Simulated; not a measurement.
# Er2Cl2O4H4, PBE: a self-consistent calculation at fixed positions

Program: an electronic-structure code (development build), plane waves with its own PAW datasets. The cell is a slab in vacuum. It was generated, and needn't be a real material.

## Input

Lengths are in Å, energies in eV and positions fractional. Keys for the starting density, mixing and convergence are left out.

```yaml
crystal:
  lattice:
    - [7.445452, 0.0, 0.0]
    - [-1.414401, 6.109841, 0.0]
    - [0.0, 0.0, 12.178742]
  atoms:
    - { symbol: Er, position: [0.093415, 0.27128, 0.017909] }
    - { symbol: Er, position: [0.804405, 0.685801, 0.099648] }
    - { symbol: Cl, position: [0.204742, 0.151412, 0.2341] }
    - { symbol: Cl, position: [0.442671, 0.731759, 0.144159] }
    - { symbol: O, position: [0.808309, 0.077183, 0.100676] }
    - { symbol: O, position: [0.073214, 0.891404, 0.021685] }
    - { symbol: H, position: [0.699969, 0.111503, 0.067561] }
    - { symbol: H, position: [0.182974, 0.846083, 0.050622] }
    - { symbol: O, position: [0.013505, 0.496336, 0.162009] }
    - { symbol: O, position: [0.637029, 0.377344, 0.202354] }
    - { symbol: H, position: [0.123391, 0.593168, 0.198585] }
    - { symbol: H, position: [0.544614, 0.288356, 0.167976] }
kpoints:
  mp_grid: { grid: [3, 3, 1], shift: [0.5, 0.0, 0.0] }
magnetization:
  spin_polarized: false
scf:
  occupations: { method: fermi_dirac }
  lower_state_search: "off"
hamiltonian:
  pseudopotentials: { kind: paw }
  xc: pbe
basis:
  ecutwfc: 420
```

## Result

- Free energy: -28669.0597 eV per cell, -2389.0883 eV per atom (its zero depends on the PAW datasets)
- Energy extrapolated to zero smearing: -28668.3892 eV per cell
- Valence electrons: 86
- k-points at the start of the run: 5
- Spin: not polarised

Electrons near each atom are the smooth valence density's integral over a sphere (radii in Å: Er 1.40, Cl 1.28, O 0.95, H 0.66). The spheres may overlap, only waves up to 11 Å⁻¹ are summed, and the values aren't ionic charges.

| Atom | Electrons |
|---|---|
| Er 1 | 19.86 |
| Er 2 | 19.86 |
| Cl 3 | 6.08 |
| Cl 4 | 6.14 |
| O 5 | 5.76 |
| O 6 | 5.80 |
| H 7 | 1.06 |
| H 8 | 0.99 |
| O 9 | 5.75 |
| O 10 | 5.74 |
| H 11 | 0.95 |
| H 12 | 1.29 |

Long-wave Fourier components of the smooth valence density, as the integral over the cell of the density times exp(-iG·r), in electrons:

| h k l | d, Å | Re | Im |
|---|---|---|---|
| 0 0 1 | 12.179 | 60.8 | -44.8 |
| 1 0 0 | 7.254 | 28.3 | 5.85 |
| 1 0 1 | 6.232 | 34.8 | -0.99 |
| 1 0 -1 | 6.232 | 18.2 | 10.8 |
| 0 1 0 | 6.110 | -7.14 | -3.61 |
| 0 0 2 | 6.089 | 17.4 | -47.4 |
| 0 1 1 | 5.461 | -1.06 | 6.31 |
| 0 1 -1 | 5.461 | -5.71 | -8.45 |
| 1 -1 0 | 5.299 | 19.6 | 2.44 |
| 1 -1 1 | 4.859 | 10.4 | 0.36 |
| 1 -1 -1 | 4.859 | 21.4 | 13.6 |
| 1 0 2 | 4.664 | 39.1 | -13.0 |
| 1 0 -2 | 4.664 | 5.05 | 7.51 |
| 0 1 2 | 4.313 | 16.5 | 5.50 |

This state isn't known to be the ground state. Spin polarisation was switched off, and a magnetic state may lie much lower.
